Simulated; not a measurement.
# Rh2ErSi2, BLYP: a self-consistent calculation at fixed positions

Program: an electronic-structure code (development build), plane waves with its own PAW datasets. The cell is disordered. It was generated, and needn't be a real material.

## Input

Lengths are in Å, energies in eV and positions fractional. Keys for the starting density, mixing and convergence are left out.

```yaml
crystal:
  lattice:
    - [4.15924, 0.027951, 0.28047]
    - [-0.602667, 5.208917, 0.457904]
    - [-0.603123, -0.958594, 3.650552]
  atoms:
    - { symbol: Rh, position: [0.422521, 0.340139, 0.874031] }
    - { symbol: Rh, position: [0.799166, 0.593793, 0.529998] }
    - { symbol: Er, position: [0.967544, 0.098626, 0.262199] }
    - { symbol: Si, position: [0.291522, 0.694018, 0.305537] }
    - { symbol: Si, position: [0.425476, 0.882862, 0.860435] }
  symmetry: { detect: false, time_reversal: true }
kpoints:
  mp_grid: { grid: [5, 4, 5], shift: [0.0, 0.0, 0.0] }
magnetization:
  spin_polarized: true
scf:
  occupations: { method: fermi_dirac, width: 0.0501 }
  lower_state_search: "off"
hamiltonian:
  pseudopotentials: { kind: paw }
  xc: blyp
basis:
  ecutwfc: 420
```

## Result

- Free energy: -26223.9351 eV per cell, -5244.7870 eV per atom (its zero depends on the PAW datasets)
- Energy extrapolated to zero smearing: -26223.9113 eV per cell
- Valence electrons: 64
- k-points at the start of the run: 51
- Spin: collinear
- Total spin moment of the cell: about 2.7 μB

Electrons near each atom are the smooth valence density's integral over a sphere (radii in Å: Rh 1.40, Er 1.40, Si 1.40). The spheres may overlap, only waves up to 11 Å⁻¹ are summed, and the values aren't ionic charges. The spin moments are the program's own, from other spheres that don't overlap.

| Atom | Electrons | Spin moment, μB |
|---|---|---|
| Rh 1 | 16.44 | 0.04 |
| Rh 2 | 16.52 | 0.03 |
| Er 3 | 20.16 | 2.62 |
| Si 4 | 4.23 | 0.00 |
| Si 5 | 4.00 | 0.00 |

Long-wave Fourier components of the smooth valence density, as the integral over the cell of the density times exp(-iG·r), in electrons:

| h k l | d, Å | Re | Im |
|---|---|---|---|
| 0 1 0 | 5.170 | -3.52 | -10.7 |
| 1 0 0 | 4.121 | 6.78 | 6.90 |
| 0 0 1 | 3.757 | -4.18 | -5.50 |
| 1 -1 0 | 3.425 | 21.5 | -4.62 |
| 0 1 -1 | 3.298 | 7.56 | 4.97 |
| 1 1 0 | 3.053 | 6.39 | -2.86 |
| 1 0 -1 | 2.945 | -15.3 | 6.91 |
| 0 1 1 | 2.834 | 1.65 | -26.9 |
| 1 0 1 | 2.634 | -6.40 | -30.9 |
| 1 1 -1 | 2.604 | 16.7 | 26.0 |
| 0 2 0 | 2.585 | 3.25 | -12.2 |
| 1 -1 1 | 2.546 | 16.6 | 2.21 |
| 1 -1 -1 | 2.516 | -12.1 | 7.19 |
| 1 -2 0 | 2.316 | -5.10 | 25.7 |

This state isn't known to be the ground state. An open f shell has many self-consistent states, and a run often ends in a higher one.
